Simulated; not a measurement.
# Nd2B4Ru6, PBE: a self-consistent calculation at fixed positions

Program: an electronic-structure code (development build), plane waves with its own PAW datasets. The cell is disordered. It was generated, and needn't be a real material.

## Input

Lengths are in Å, energies in eV and positions fractional. Keys for the starting density, mixing and convergence are left out.

```yaml
crystal:
  lattice:
    - [6.735369, 1.517756, -0.259769]
    - [0.020614, 5.634315, -0.765063]
    - [0.550389, -0.144016, 4.774162]
  atoms:
    - { symbol: Nd, position: [0.034483, 0.055405, 0.758952] }
    - { symbol: Nd, position: [0.245334, 0.333801, 0.372779] }
    - { symbol: B, position: [0.976325, 0.984224, 0.248459] }
    - { symbol: B, position: [0.786027, 0.308515, 0.509523] }
    - { symbol: B, position: [0.443526, 0.158899, 0.735628] }
    - { symbol: B, position: [0.583851, 0.391325, 0.795283] }
    - { symbol: Ru, position: [0.860283, 0.643545, 0.71313] }
    - { symbol: Ru, position: [0.480844, 0.780392, 0.776902] }
    - { symbol: Ru, position: [0.191468, 0.609254, 0.938149] }
    - { symbol: Ru, position: [0.482012, 0.658977, 0.25232] }
    - { symbol: Ru, position: [0.659743, 0.003609, 0.345207] }
    - { symbol: Ru, position: [0.86101, 0.507449, 0.185722] }
kpoints:
  mp_grid: { grid: [3, 4, 4], shift: [0.0, 0.0, 0.5] }
magnetization:
  spin_polarized: false
scf:
  occupations: { method: fermi_dirac }
  lower_state_search: "off"
hamiltonian:
  pseudopotentials: { kind: paw }
  xc: pbe
basis:
  ecutwfc: 420
```

## Result

- Free energy: -50549.8821 eV per cell, -4212.4902 eV per atom (its zero depends on the PAW datasets)
- Energy extrapolated to zero smearing: -50549.3560 eV per cell
- Valence electrons: 136
- k-points at the start of the run: 24
- Spin: not polarised

Electrons near each atom are the smooth valence density's integral over a sphere (radii in Å: Nd 1.40, B 1.15, Ru 1.40). The spheres may overlap, only waves up to 11 Å⁻¹ are summed, and the values aren't ionic charges.

| Atom | Electrons |
|---|---|
| Nd 1 | 11.82 |
| Nd 2 | 11.79 |
| B 3 | 2.65 |
| B 4 | 3.03 |
| B 5 | 2.84 |
| B 6 | 2.84 |
| Ru 7 | 15.36 |
| Ru 8 | 15.46 |
| Ru 9 | 15.29 |
| Ru 10 | 15.33 |
| Ru 11 | 15.22 |
| Ru 12 | 15.35 |

Long-wave Fourier components of the smooth valence density, as its integral over the cell times exp(-iG·r), in electrons:

| h k l | d, Å | Re | Im |
|---|---|---|---|
| 1 0 0 | 6.690 | -2.29 | 6.36 |
| 0 1 0 | 5.445 | -18.0 | 25.9 |
| 1 1 0 | 4.831 | -13.1 | -8.40 |
| 0 0 1 | 4.716 | 0.58 | -0.20 |
| 1 0 1 | 4.068 | 14.2 | 0.46 |
| 0 1 -1 | 3.940 | -1.40 | 5.49 |
| 1 -1 0 | 3.798 | -3.75 | 18.0 |
| 1 0 -1 | 3.671 | -1.04 | -19.8 |
| 1 1 -1 | 3.526 | 5.70 | -7.21 |
| 2 0 0 | 3.345 | 5.93 | 6.27 |
| 0 1 1 | 3.279 | -23.4 | 18.5 |
| 1 -1 1 | 3.277 | 0.97 | 0.58 |
| 1 1 1 | 3.241 | 13.5 | 1.76 |
| 2 1 0 | 3.217 | 3.31 | -6.10 |

This state isn't known to be the ground state.
